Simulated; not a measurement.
# CsZn3As3, r2SCAN: a self-consistent calculation at fixed positions

Program: an electronic-structure code (development build), plane waves with its own PAW datasets. The cell is a crystal's, with a point defect. It was generated, and needn't be a real material.

## Input

Lengths are in Å, energies in eV and positions fractional. Keys for the starting density, mixing and convergence are left out.

```yaml
crystal:
  lattice:
    - [4.125262, -0.220622, 0.048038]
    - [-0.220622, 4.12861, 0.071952]
    - [0.121518, 0.182011, 10.220859]
  atoms:
    - { symbol: Cs, position: [0.005407, 0.98415, 0.495531] }
    - { symbol: Zn, position: [0.998063, 0.498017, 0.154813] }
    - { symbol: Zn, position: [0.508565, 0.004417, 0.152352] }
    - { symbol: Zn, position: [0.007624, 0.493798, 0.841023] }
    - { symbol: As, position: [0.492276, 0.498181, 0.29023] }
    - { symbol: As, position: [0.503773, 0.507186, 0.720187] }
    - { symbol: As, position: [0.992724, 0.011192, 0.999627] }
kpoints:
  mp_grid: { grid: [5, 5, 2], shift: [0.0, 0.0, 0.0] }
magnetization:
  spin_polarized: false
scf:
  occupations: { method: fermi_dirac }
  lower_state_search: "off"
hamiltonian:
  pseudopotentials: { kind: paw }
  xc: r2scan
basis:
  ecutwfc: 500
```

## Result

- Free energy: -30258.0564 eV per cell, -4322.5795 eV per atom (its zero depends on the PAW datasets)
- Energy extrapolated to zero smearing: -30258.0025 eV per cell
- Valence electrons: 90
- k-points at the start of the run: 26
- Spin: not polarised

Electrons near each atom are the smooth valence density's integral over a sphere (radii in Å: Cs 1.40, Zn 1.40, As 1.40). The spheres may overlap, only waves up to 11 Å⁻¹ are summed, and the values aren't ionic charges.

| Atom | Electrons |
|---|---|
| Cs 1 | 6.71 |
| Zn 2 | 11.33 |
| Zn 3 | 11.35 |
| Zn 4 | 11.31 |
| As 5 | 14.21 |
| As 6 | 13.95 |
| As 7 | 14.12 |

Long-wave Fourier components of the smooth valence density, as its integral over the cell times exp(-iG·r), in electrons:

| h k l | d, Å | Re | Im |
|---|---|---|---|
| 0 0 1 | 10.213 | 19.5 | -9.22 |
| 0 0 2 | 5.107 | -16.2 | -8.01 |
| 0 1 0 | 4.109 | -16.9 | -0.73 |
| 1 0 0 | 4.107 | 2.38 | 0.26 |
| 0 1 1 | 3.862 | 6.62 | -9.85 |
| 1 0 1 | 3.845 | 17.2 | 8.50 |
| 1 0 -1 | 3.776 | 17.0 | -6.68 |
| 0 1 -1 | 3.764 | 7.88 | 6.31 |
| 0 0 3 | 3.405 | -5.84 | -4.57 |
| 0 1 2 | 3.261 | 37.3 | -9.61 |
| 1 0 2 | 3.242 | 30.4 | 7.55 |
| 1 0 -2 | 3.160 | 27.3 | -6.33 |
| 0 1 -2 | 3.145 | 35.9 | 8.47 |
| 1 -1 0 | 3.074 | 8.22 | 2.35 |

This state isn't known to be the ground state.
